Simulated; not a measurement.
# Ba2ZnN2, PBEsol: a self-consistent calculation at fixed positions

Program: an electronic-structure code (development build), plane waves with its own PAW datasets. The cell is strained, with displaced atoms. It was generated, and needn't be a real material.

## Input

Lengths are in Å, energies in eV and positions fractional. Keys for the starting density, mixing and convergence are left out.

```yaml
crystal:
  lattice:
    - [0.143321, 4.324991, -0.041065]
    - [4.238048, 0.143321, -0.052499]
    - [2.27322, 2.298716, -6.639802]
  atoms:
    - { symbol: Ba, position: [0.375236, 0.311168, 0.319418] }
    - { symbol: Ba, position: [0.692349, 0.641598, 0.697888] }
    - { symbol: Zn, position: [0.034763, 0.025776, 0.98881] }
    - { symbol: "N", position: [0.127729, 0.132369, 0.739522] }
    - { symbol: "N", position: [0.900112, 0.862694, 0.292845] }
kpoints:
  mp_grid: { grid: [5, 5, 3], shift: [0.5, 0.5, 0.5] }
magnetization:
  spin_polarized: false
scf:
  occupations: { method: gaussian, width: 0.0122 }
  lower_state_search: "off"
hamiltonian:
  pseudopotentials: { kind: paw }
  xc: pbesol
basis:
  ecutwfc: 420
```

## Result

- Free energy: -15764.9620 eV per cell, -3152.9924 eV per atom (its zero depends on the PAW datasets)
- Energy extrapolated to zero smearing: -15764.9620 eV per cell
- Valence electrons: 42
- k-points at the start of the run: 38
- Spin: not polarised

Electrons near each atom are the smooth valence density's integral over a sphere (radii in Å: Ba 1.40, Zn 1.40, N 1.02). The spheres may overlap, only waves up to 11 Å⁻¹ are summed, and the values aren't ionic charges.

| Atom | Electrons |
|---|---|
| Ba 1 | 7.37 |
| Ba 2 | 7.38 |
| Zn 3 | 12.16 |
| N 4 | 4.83 |
| N 5 | 4.58 |

Long-wave Fourier components of the smooth valence density, as its integral over the cell times exp(-iG·r), in electrons:

| h k l | d, Å | Re | Im |
|---|---|---|---|
| 0 0 1 | 6.591 | 3.53 | 1.20 |
| 1 0 1 | 4.125 | 8.02 | -0.65 |
| 1 0 0 | 4.081 | 10.2 | -1.43 |
| 0 1 1 | 4.056 | 8.54 | -1.96 |
| 0 1 0 | 4.000 | 9.86 | -2.24 |
| 0 0 2 | 3.295 | -4.36 | 3.39 |
| 1 1 1 | 3.127 | 22.5 | -4.71 |
| 1 0 2 | 3.108 | 8.88 | -0.98 |
| 0 1 2 | 3.084 | 9.34 | 1.26 |
| 1 0 -1 | 3.052 | 9.52 | -3.59 |
| 0 1 -1 | 3.011 | 9.00 | -1.27 |
| 1 -1 0 | 2.926 | 21.0 | -3.42 |
| 1 1 2 | 2.860 | 3.85 | -0.93 |
| 1 1 0 | 2.792 | 4.77 | -2.85 |

This state isn't known to be the ground state.
